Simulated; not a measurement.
# Zn2Ti4O8, r2SCAN: a self-consistent calculation at fixed positions

Program: an electronic-structure code (development build), plane waves with its own PAW datasets. The cell is a known structure type with other elements put in, at an estimated volume. It was generated, and needn't be a real material.

## Input

Lengths are in Å, energies in eV and positions fractional. Keys for the starting density, mixing and convergence are left out.

```yaml
crystal:
  lattice:
    - [0.0, 4.256109, 4.256109]
    - [4.256109, 0.0, 4.256109]
    - [4.256109, 4.256109, 0.0]
  atoms:
    - { symbol: Zn, position: [0.125, 0.125, 0.125] }
    - { symbol: Zn, position: [0.875, 0.875, 0.875] }
    - { symbol: Ti, position: [0.5, 0.5, 0.5] }
    - { symbol: Ti, position: [0.0, 0.5, 0.5] }
    - { symbol: Ti, position: [0.5, 0.5, 0.0] }
    - { symbol: Ti, position: [0.5, 0.0, 0.5] }
    - { symbol: O, position: [0.2648, 0.2648, 0.2648] }
    - { symbol: O, position: [0.2944, 0.7352, 0.7352] }
    - { symbol: O, position: [0.2648, 0.2648, 0.7056] }
    - { symbol: O, position: [0.7352, 0.2944, 0.7352] }
    - { symbol: O, position: [0.7056, 0.2648, 0.2648] }
    - { symbol: O, position: [0.7352, 0.7352, 0.7352] }
    - { symbol: O, position: [0.2648, 0.7056, 0.2648] }
    - { symbol: O, position: [0.7352, 0.7352, 0.2944] }
kpoints:
  mp_grid: { grid: [4, 4, 4], shift: [0.0, 0.0, 0.0] }
magnetization:
  spin_polarized: false
scf:
  occupations: { method: tetrahedron }
  lower_state_search: "off"
hamiltonian:
  pseudopotentials: { kind: paw }
  xc: r2scan
basis:
  ecutwfc: 500
```

## Result

- Free energy: -21234.0915 eV per cell, -1516.7208 eV per atom (its zero depends on the PAW datasets)
- Valence electrons: 120
- k-points at the start of the run: 8
- Spin: not polarised

Electrons near each atom are the smooth valence density's integral over a sphere (radii in Å: Zn 1.40, Ti 1.40, O 0.95). The spheres may overlap, only waves up to 11 Å⁻¹ are summed, and the values aren't ionic charges.

| Atom | Electrons |
|---|---|
| Zn 1 | 11.37 |
| Zn 2 | 11.37 |
| Ti 3 | 11.77 |
| Ti 4 | 11.77 |
| Ti 5 | 11.77 |
| Ti 6 | 11.77 |
| O 7 | 5.81 |
| O 8 | 5.81 |
| O 9 | 5.81 |
| O 10 | 5.81 |
| O 11 | 5.81 |
| O 12 | 5.81 |
| O 13 | 5.81 |
| O 14 | 5.81 |

Long-wave Fourier components of the smooth valence density, as its integral over the cell times exp(-iG·r), in electrons:

| h k l | d, Å | Re | Im |
|---|---|---|---|
| 0 0 1 | 4.915 | -10.8 | 0.00 |
| 0 1 0 | 4.915 | -10.8 | 0.00 |
| 1 0 0 | 4.915 | -10.8 | 0.00 |
| 1 1 1 | 4.915 | 10.8 | 0.00 |
| 1 2 1 | 3.010 | -18.0 | 0.00 |
| 2 1 1 | 3.010 | -18.0 | 0.00 |
| 0 1 -1 | 3.010 | 18.0 | 0.00 |
| 1 0 -1 | 3.010 | 18.0 | 0.00 |
| 1 1 2 | 3.010 | -18.0 | 0.00 |
| 1 -1 0 | 3.010 | 18.0 | 0.00 |
| 0 1 2 | 2.567 | -22.1 | 0.00 |
| 0 2 1 | 2.567 | -22.1 | 0.00 |
| 1 0 2 | 2.567 | -22.1 | 0.00 |
| 1 1 -1 | 2.567 | 22.1 | 0.00 |

This state isn't known to be the ground state.
